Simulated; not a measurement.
# La2Zn4, a composed functional: a self-consistent calculation at fixed positions

Program: an electronic-structure code (development build), plane waves with its own PAW datasets. The cell is a known structure type with other elements put in, at an estimated volume. It was generated, and needn't be a real material.

## Input

Lengths are in Å, energies in eV and positions fractional. Keys for the starting density, mixing and convergence are left out.

```yaml
crystal:
  lattice:
    - [0.0, 3.947823, 3.947823]
    - [3.947823, 0.0, 3.947823]
    - [3.947823, 3.947823, 0.0]
  atoms:
    - { symbol: La, position: [0.0, 0.0, 0.0] }
    - { symbol: La, position: [0.25, 0.25, 0.25] }
    - { symbol: Zn, position: [0.625, 0.625, 0.625] }
    - { symbol: Zn, position: [0.125, 0.625, 0.625] }
    - { symbol: Zn, position: [0.625, 0.625, 0.125] }
    - { symbol: Zn, position: [0.625, 0.125, 0.625] }
kpoints:
  mp_grid: { grid: [2, 2, 2], shift: [0, 0, 0] }
magnetization:
  spin_polarized: false
scf:
  occupations: { method: gaussian, width: 0.0788 }
hamiltonian:
  pseudopotentials: { kind: paw }
  xc: { exchange: pbesol, correlation: pbesol, exx: { coeff: 0.212 } }
basis:
  ecutwfc: 420
```

## Result

The hybrid ran on the mesh above. Its free energy and density were then corrected to a 4×4×4 mesh, by adding the change that a PBEsol run showed between the two meshes.

- Free energy: -25532.9365 eV per cell, -4255.4894 eV per atom (its zero depends on the PAW datasets)
- Valence electrons: 70
- k-points at the start of the run: 3
- Spin: not polarised

Electrons near each atom are the smooth valence density's integral over a sphere (radii in Å: La 1.40, Zn 1.40). The spheres may overlap, only waves up to 11 Å⁻¹ are summed, and the values aren't ionic charges.

| Atom | Electrons |
|---|---|
| La 1 | 8.29 |
| La 2 | 8.29 |
| Zn 3 | 11.26 |
| Zn 4 | 11.26 |
| Zn 5 | 11.26 |
| Zn 6 | 11.26 |

Long-wave Fourier components of the smooth valence density, as the integral over the cell of the density times exp(-iG·r), in electrons:

| h k l | d, Å | Re | Im |
|---|---|---|---|
| 0 1 0 | 4.559 | -7.58 | 7.58 |
| 1 0 0 | 4.559 | -7.58 | 7.58 |
| 1 1 1 | 4.559 | -7.58 | -7.58 |
| 0 0 1 | 4.559 | -7.58 | 7.58 |
| 1 2 1 | 2.792 | 6.80 | 0.00 |
| 2 1 1 | 2.792 | 6.80 | 0.00 |
| 0 1 -1 | 2.792 | 6.80 | 0.00 |
| 1 0 -1 | 2.792 | 6.80 | 0.00 |
| 1 1 2 | 2.792 | 6.80 | 0.00 |
| 1 -1 0 | 2.792 | 6.80 | 0.00 |
| 0 1 2 | 2.381 | 12.8 | 12.8 |
| 0 2 1 | 2.381 | 12.8 | 12.8 |
| 1 0 2 | 2.381 | 12.8 | 12.8 |
| 1 2 2 | 2.381 | 12.8 | -12.8 |

This state isn't known to be the ground state.
